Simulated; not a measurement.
# Eu4Si8Ir8, a composed functional: a self-consistent calculation at fixed positions

Program: an electronic-structure code (development build), plane waves with its own PAW datasets. The cell is a slab in vacuum. It was generated, and needn't be a real material.

## Input

Lengths are in Å, energies in eV and positions fractional. Keys for the starting density, mixing and convergence are left out.

```yaml
crystal:
  lattice:
    - [5.986667, 0.0, 0.0]
    - [1.501012, -3.991055, 0.0]
    - [0.0, 0.0, 31.59124811]
  atoms:
    - { symbol: Eu, position: [0.231844, 0.899677, 0.36249006], spin: 7.0 }
    - { symbol: Eu, position: [0.493091, 0.824676, 0.47952441], spin: 7.0 }
    - { symbol: Eu, position: [0.742338, 0.624592, 0.60614598], spin: 7.0 }
    - { symbol: Eu, position: [0.983984, 0.563368, 0.73093814], spin: 7.0 }
    - { symbol: Si, position: [0.312016, 0.315289, 0.27307707] }
    - { symbol: Si, position: [0.585745, 0.245966, 0.40151026] }
    - { symbol: Si, position: [0.824535, 0.074458, 0.52387281] }
    - { symbol: Si, position: [0.134384, 0.957686, 0.64859133] }
    - { symbol: Si, position: [0.891123, 0.558093, 0.30978956] }
    - { symbol: Si, position: [0.168149, 0.411093, 0.43809492] }
    - { symbol: Si, position: [0.408856, 0.300603, 0.55984372] }
    - { symbol: Si, position: [0.663491, 0.203846, 0.68728306] }
    - { symbol: Ir, position: [0.662479, 0.168615, 0.33285391], spin: 1.0 }
    - { symbol: Ir, position: [0.960338, 0.023497, 0.45057481], spin: 1.0 }
    - { symbol: Ir, position: [0.214823, 0.92704, 0.57323282], spin: 1.0 }
    - { symbol: Ir, position: [0.469867, 0.773162, 0.69341296], spin: 1.0 }
    - { symbol: Ir, position: [0.536259, 0.749571, 0.26906186], spin: 1.0 }
    - { symbol: Ir, position: [0.814263, 0.540772, 0.39168346], spin: 1.0 }
    - { symbol: Ir, position: [0.084089, 0.458406, 0.50847824], spin: 1.0 }
    - { symbol: Ir, position: [0.407845, 0.281675, 0.63895585], spin: 1.0 }
kpoints:
  mp_grid: { grid: [3, 5, 1], shift: [0.5, 0.0, 0.0] }
magnetization:
  spin_polarized: true
scf:
  occupations: { method: fermi_dirac }
hamiltonian:
  pseudopotentials: { kind: paw }
  xc: { exchange: pbe, correlation: pbe }
efield:
  axis: 3
  dipole_correction: true
  amplitude: -0.263
basis:
  ecutwfc: 420
```

## Result

- Free energy: -135643.8029 eV per cell, -6782.1901 eV per atom (its zero depends on the PAW datasets)
- Energy extrapolated to zero smearing: -135643.4885 eV per cell
- Valence electrons: 236
- k-points at the start of the run: 8
- Spin: collinear

Electrons near each atom are the smooth valence density's integral over a sphere (radii in Å: Eu 1.40, Si 1.40, Ir 1.40). The spheres may overlap, only waves up to 11 Å⁻¹ are summed, and the values aren't ionic charges. The spin moments are the program's own, from other spheres that don't overlap.

| Atom | Electrons | Spin moment, μB |
|---|---|---|
| Eu 1 | 14.76 | 6.61 |
| Eu 2 | 14.82 | 6.55 |
| Eu 3 | 14.79 | 6.59 |
| Eu 4 | 14.76 | 6.81 |
| Si 5 | 3.27 | 0.00 |
| Si 6 | 4.13 | 0.00 |
| Si 7 | 3.46 | 0.00 |
| Si 8 | 3.58 | 0.00 |
| Si 9 | 3.45 | 0.00 |
| Si 10 | 3.98 | -0.01 |
| Si 11 | 3.81 | -0.01 |
| Si 12 | 4.16 | -0.01 |
| Ir 13 | 16.02 | -0.01 |
| Ir 14 | 16.09 | -0.02 |
| Ir 15 | 16.03 | 0.00 |
| Ir 16 | 16.14 | -0.02 |
| Ir 17 | 15.88 | -0.01 |
| Ir 18 | 16.13 | -0.02 |
| Ir 19 | 16.08 | -0.01 |
| Ir 20 | 16.28 | -0.01 |

Long-wave Fourier components of the smooth valence density, as its integral over the cell times exp(-iG·r), in electrons:

| h k l | d, Å | Re | Im |
|---|---|---|---|
| 0 0 1 | 31.591 | -152 | -0.29 |
| 0 0 2 | 15.796 | 4.92 | 2.35 |
| 0 0 3 | 10.530 | 46.3 | -5.57 |
| 0 0 4 | 7.898 | -4.95 | 6.09 |
| 0 0 5 | 6.318 | -20.8 | -2.23 |
| 1 0 0 | 5.604 | -12.7 | 0.80 |
| 1 0 1 | 5.517 | 13.8 | 9.37 |
| 1 0 -1 | 5.517 | -19.3 | -0.94 |
| 1 0 2 | 5.281 | 8.59 | 4.26 |
| 1 0 -2 | 5.281 | 49.7 | -28.8 |
| 0 0 6 | 5.265 | 2.73 | 1.02 |
| 1 0 3 | 4.947 | -21.0 | -17.5 |
| 1 0 -3 | 4.947 | -45.5 | 43.7 |
| 1 0 4 | 4.570 | 6.19 | -4.39 |

This state isn't known to be the ground state.
